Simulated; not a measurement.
# Ni2F4, PBE +U: a self-consistent calculation at fixed positions

Program: an electronic-structure code (development build), plane waves with its own PAW datasets. The cell is a slab in vacuum. It was generated, and needn't be a real material.

## Input

Lengths are in Å, energies in eV and positions fractional. Keys for the starting density, mixing and convergence are left out.

```yaml
crystal:
  lattice:
    - [4.612922, 0.0, 0.0]
    - [-0.087235, -4.619186, 0.0]
    - [0.0, 0.0, 11.026458]
  atoms:
    - { symbol: Ni, position: [0.98896, 0.006071, 0.054974], spin: 2.0 }
    - { symbol: Ni, position: [0.524919, 0.436675, 0.209622], spin: 2.0 }
    - { symbol: F, position: [0.355126, 0.314861, 0.061437] }
    - { symbol: F, position: [0.843709, 0.19969, 0.23534] }
    - { symbol: F, position: [0.677823, 0.751611, 0.075161] }
    - { symbol: F, position: [0.166946, 0.743109, 0.225206] }
kpoints:
  mp_grid: { grid: [4, 4, 1], shift: [0.0, 0.5, 0.0] }
magnetization:
  spin_polarized: true
scf:
  occupations: { method: fermi_dirac }
  lower_state_search: "off"
hamiltonian:
  pseudopotentials: { kind: paw }
  xc: pbe
  hubbard:
    projectors: all-electron-ortho-atomic
    sites: [{ species: Ni, l: d, u_eff: 4.27 }]
basis:
  ecutwfc: 420
```

## Result

- Free energy: -14906.8696 eV per cell, -2484.4783 eV per atom (its zero depends on the PAW datasets)
- Energy extrapolated to zero smearing: -14906.8695 eV per cell
- Valence electrons: 64
- k-points at the start of the run: 8
- Spin: collinear
- Total spin moment of the cell: about 4.0 μB

Electrons near each atom are the smooth valence density's integral over a sphere (radii in Å: Ni 1.38, F 0.96). The spheres may overlap, only waves up to 11 Å⁻¹ are summed, and the values aren't ionic charges. The spin moments are the program's own, from other spheres that don't overlap.

| Atom | Electrons | Spin moment, μB |
|---|---|---|
| Ni 1 | 16.88 | 1.61 |
| Ni 2 | 17.21 | 1.66 |
| F 3 | 6.67 | 0.06 |
| F 4 | 6.66 | 0.09 |
| F 5 | 6.69 | 0.06 |
| F 6 | 6.60 | 0.10 |

Long-wave Fourier components of the smooth valence density, as its integral over the cell times exp(-iG·r), in electrons:

| h k l | d, Å | Re | Im |
|---|---|---|---|
| 0 0 1 | 11.027 | 35.0 | -42.4 |
| 0 0 2 | 5.513 | -5.91 | -31.3 |
| 0 1 0 | 4.619 | 0.40 | -5.62 |
| 1 0 0 | 4.612 | 0.15 | 3.89 |
| 0 1 1 | 4.261 | 3.61 | 6.16 |
| 0 1 -1 | 4.261 | 13.3 | -8.82 |
| 1 0 1 | 4.255 | 8.12 | 6.94 |
| 1 0 -1 | 4.255 | 1.89 | -3.66 |
| 0 0 3 | 3.675 | -3.69 | -2.33 |
| 0 1 2 | 3.541 | 17.9 | 2.50 |
| 0 1 -2 | 3.541 | 20.4 | 5.21 |
| 1 0 2 | 3.538 | 15.0 | -0.43 |
| 1 0 -2 | 3.538 | 10.8 | -2.27 |
| 1 -1 0 | 3.295 | 27.5 | -2.77 |

This state isn't known to be the ground state.
